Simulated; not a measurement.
# Ni2N2Br2, a composed functional: a self-consistent calculation at fixed positions

Program: an electronic-structure code (development build), plane waves with its own PAW datasets. The cell is a known structure type with other elements put in, at an estimated volume. It was generated, and needn't be a real material.

## Input

Lengths are in Å, energies in eV and positions fractional. Keys for the starting density, mixing and convergence are left out.

```yaml
crystal:
  lattice:
    - [3.886979, 0.0, 0.0]
    - [0.0, 3.314869, 0.0]
    - [0.0, 0.0, 8.247086]
  atoms:
    - { symbol: Ni, position: [0.0, 0.5, 0.08], spin: 2.0 }
    - { symbol: Ni, position: [0.5, 0.0, 0.92], spin: -2.0 }
    - { symbol: "N", position: [0.0, 0.0, 0.95] }
    - { symbol: "N", position: [0.5, 0.5, 0.05] }
    - { symbol: Br, position: [0.0, 0.0, 0.33] }
    - { symbol: Br, position: [0.5, 0.5, 0.67] }
kpoints:
  mp_grid: { grid: [5, 5, 3], shift: [0, 0, 0] }
magnetization:
  spin_polarized: true
scf:
  occupations: { method: fermi_dirac }
hamiltonian:
  pseudopotentials: { kind: paw }
  xc:
    exchange: pbe
    correlation: pbe
    exx: { coeff: 0.314, omega: 0.221 }
basis:
  ecutwfc: 420
```

## Result

- Free energy: -18010.5959 eV per cell, -3001.7660 eV per atom (its zero depends on the PAW datasets)
- Energy extrapolated to zero smearing: -18010.5875 eV per cell
- Valence electrons: 60
- k-points at the start of the run: 18
- Spin: collinear
- Total spin moment of the cell: about 0.0 μB

Electrons near each atom are the smooth valence density's integral over a sphere (radii in Å: Ni 1.38, N 1.02, Br 1.40). The spheres may overlap, only waves up to 11 Å⁻¹ are summed, and the values aren't ionic charges. The spin moments are the program's own, from other spheres that don't overlap.

| Atom | Electrons | Spin moment, μB |
|---|---|---|
| Ni 1 | 17.98 | 1.24 |
| Ni 2 | 17.98 | 1.24 |
| N 3 | 4.72 | -0.86 |
| N 4 | 4.72 | -0.86 |
| Br 5 | 5.98 | -0.22 |
| Br 6 | 5.98 | -0.22 |

Long-wave Fourier components of the smooth valence density, as its integral over the cell times exp(-iG·r), in electrons:

| h k l | d, Å | Re | Im |
|---|---|---|---|
| 0 0 1 | 8.247 | 33.0 | 0.00 |
| 0 0 2 | 4.123 | 18.0 | 0.00 |
| 1 0 1 | 3.516 | 0.00 | -17.8 |
| 1 0 -1 | 3.516 | 0.00 | 17.8 |
| 0 1 1 | 3.076 | 0.00 | 9.91 |
| 0 1 -1 | 3.076 | 0.00 | -9.91 |
| 1 0 2 | 2.828 | 0.00 | -14.2 |
| 1 0 -2 | 2.828 | 0.00 | 14.2 |
| 0 0 3 | 2.749 | 10.2 | 0.00 |
| 0 1 2 | 2.584 | 0.00 | 27.8 |
| 0 1 -2 | 2.584 | 0.00 | -27.8 |
| 1 1 0 | 2.522 | -15.2 | 0.00 |
| 1 -1 0 | 2.522 | -15.2 | 0.00 |
| 1 1 1 | 2.412 | -17.5 | 0.00 |

This state isn't known to be the ground state.
